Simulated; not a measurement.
# Hf7ZrAu4, r2SCAN: a self-consistent calculation at fixed positions

Program: an electronic-structure code (development build), plane waves with its own PAW datasets. The cell is a crystal's, with a point defect. It was generated, and needn't be a real material.

## Input

Lengths are in Å, energies in eV and positions fractional. Keys for the starting density, mixing and convergence are left out.

```yaml
crystal:
  lattice:
    - [1.608744, 1.580703, 5.695455]
    - [6.332369, 0.156978, -0.015136]
    - [3.323163, 6.573458, -0.099195]
  atoms:
    - { symbol: Hf, position: [0.662549, 0.145476, 0.352463] }
    - { symbol: Hf, position: [0.648946, 0.673297, 0.332137] }
    - { symbol: Zr, position: [0.69551, 0.417846, 0.826354] }
    - { symbol: Hf, position: [0.70144, 0.914285, 0.796797] }
    - { symbol: Hf, position: [0.332476, 0.112301, 0.142881] }
    - { symbol: Hf, position: [0.301996, 0.631509, 0.169375] }
    - { symbol: Hf, position: [0.309694, 0.339725, 0.66477] }
    - { symbol: Hf, position: [0.319387, 0.862114, 0.638964] }
    - { symbol: Au, position: [0.965964, 0.02462, 0.988221] }
    - { symbol: Au, position: [0.986439, 0.490006, 0.992566] }
    - { symbol: Au, position: [0.006076, 0.256169, 0.510448] }
    - { symbol: Au, position: [0.039731, 0.772724, 0.494755] }
kpoints:
  mp_grid: { grid: [3, 3, 3], shift: [0.0, 0.0, 0.5] }
magnetization:
  spin_polarized: false
scf:
  occupations: { method: fermi_dirac }
  lower_state_search: "off"
hamiltonian:
  pseudopotentials: { kind: paw }
  xc: r2scan
basis:
  ecutwfc: 500
```

## Result

- Free energy: -166983.8097 eV per cell, -13915.3175 eV per atom (its zero depends on the PAW datasets)
- Energy extrapolated to zero smearing: -166983.7148 eV per cell
- Valence electrons: 270
- k-points at the start of the run: 14
- Spin: not polarised

Electrons near each atom are the smooth valence density's integral over a sphere (radii in Å: Hf 1.40, Zr 1.40, Au 1.40). The spheres may overlap, only waves up to 11 Å⁻¹ are summed, and the values aren't ionic charges.

| Atom | Electrons |
|---|---|
| Hf 1 | 24.07 |
| Hf 2 | 24.02 |
| Zr 3 | 10.16 |
| Hf 4 | 24.05 |
| Hf 5 | 24.05 |
| Hf 6 | 23.95 |
| Hf 7 | 24.07 |
| Hf 8 | 24.18 |
| Au 9 | 18.12 |
| Au 10 | 18.08 |
| Au 11 | 18.13 |
| Au 12 | 18.21 |

Long-wave Fourier components of the smooth valence density, as its integral over the cell times exp(-iG·r), in electrons:

| h k l | d, Å | Re | Im |
|---|---|---|---|
| 0 0 1 | 6.288 | -15.2 | -5.88 |
| 1 0 0 | 5.720 | -7.79 | -14.6 |
| 0 1 0 | 5.533 | 20.6 | 5.48 |
| 0 1 1 | 5.450 | 1.16 | 6.76 |
| 1 0 1 | 4.874 | 12.1 | 14.9 |
| 1 1 1 | 4.864 | -14.6 | -10.8 |
| 1 1 0 | 4.263 | -10.7 | 6.08 |
| 1 0 -1 | 3.790 | 6.71 | -13.3 |
| 1 -1 0 | 3.742 | -4.71 | 18.2 |
| 1 1 2 | 3.533 | 2.55 | -11.5 |
| 0 1 -1 | 3.487 | -5.28 | -12.3 |
| 0 1 2 | 3.425 | -6.19 | -10.6 |
| 1 -1 -1 | 3.406 | 11.6 | -7.59 |
| 0 0 2 | 3.144 | -9.19 | -16.3 |

This state isn't known to be the ground state.
